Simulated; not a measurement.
# Tm3In3Au3, PBE: a self-consistent calculation at fixed positions

Program: an electronic-structure code (development build), plane waves with its own PAW datasets. The cell is a known structure type with other elements put in, at an estimated volume. It was generated, and needn't be a real material.

## Input

Lengths are in Å, energies in eV and positions fractional. Keys for the starting density, mixing and convergence are left out.

```yaml
crystal:
  lattice:
    - [3.783949, 6.553989, 0.0]
    - [-3.783949, 6.553989, 0.0]
    - [0.0, 0.0, 3.818917]
  atoms:
    - { symbol: Tm, position: [0.585, 0.415, 0.5] }
    - { symbol: Tm, position: [0.415, 0.0, 0.5] }
    - { symbol: Tm, position: [0.0, 0.585, 0.5] }
    - { symbol: In, position: [0.245, 0.755, 0.0] }
    - { symbol: In, position: [0.755, 0.0, 0.0] }
    - { symbol: In, position: [0.0, 0.245, 0.0] }
    - { symbol: Au, position: [0.3333, 0.3334, 0.0] }
    - { symbol: Au, position: [0.6667, 0.6666, 0.0] }
    - { symbol: Au, position: [0.0, 0.0, 0.5] }
kpoints:
  mp_grid: { grid: [3, 3, 5], shift: [0.0, 0.0, 0.5] }
magnetization:
  spin_polarized: false
scf:
  occupations: { method: fermi_dirac }
  lower_state_search: "off"
hamiltonian:
  pseudopotentials: { kind: paw }
  xc: pbe
basis:
  ecutwfc: 420
```

## Result

- Free energy: -94981.1767 eV per cell, -10553.4641 eV per atom (its zero depends on the PAW datasets)
- Energy extrapolated to zero smearing: -94980.6024 eV per cell
- Valence electrons: 165
- k-points at the start of the run: 12
- Spin: not polarised

Electrons near each atom are the smooth valence density's integral over a sphere (radii in Å: Tm 1.40, In 1.40, Au 1.40). The spheres may overlap, only waves up to 11 Å⁻¹ are summed, and the values aren't ionic charges.

| Atom | Electrons |
|---|---|
| Tm 1 | 20.93 |
| Tm 2 | 20.93 |
| Tm 3 | 20.93 |
| In 4 | 11.68 |
| In 5 | 11.68 |
| In 6 | 11.68 |
| Au 7 | 17.97 |
| Au 8 | 17.97 |
| Au 9 | 18.24 |

Long-wave Fourier components of the smooth valence density, as its integral over the cell times exp(-iG·r), in electrons:

| h k l | d, Å | Re | Im |
|---|---|---|---|
| 0 1 0 | 6.554 | -3.00 | 0.00 |
| 1 0 0 | 6.554 | -2.98 | 0.00 |
| 1 1 0 | 6.554 | -2.98 | 0.00 |
| 0 0 1 | 3.819 | -12.1 | 0.00 |
| 1 2 0 | 3.784 | 11.2 | -16.1 |
| 1 -1 0 | 3.784 | 11.2 | -16.1 |
| 2 1 0 | 3.784 | 11.2 | 16.1 |
| 0 1 1 | 3.300 | -4.70 | 0.00 |
| 0 1 -1 | 3.300 | -4.70 | 0.00 |
| 1 0 1 | 3.300 | -4.69 | 0.00 |
| 1 0 -1 | 3.300 | -4.69 | 0.00 |
| 1 1 1 | 3.300 | -4.69 | 0.00 |
| 1 1 -1 | 3.300 | -4.69 | 0.00 |
| 0 2 0 | 3.277 | 24.4 | 0.00 |

This state isn't known to be the ground state.
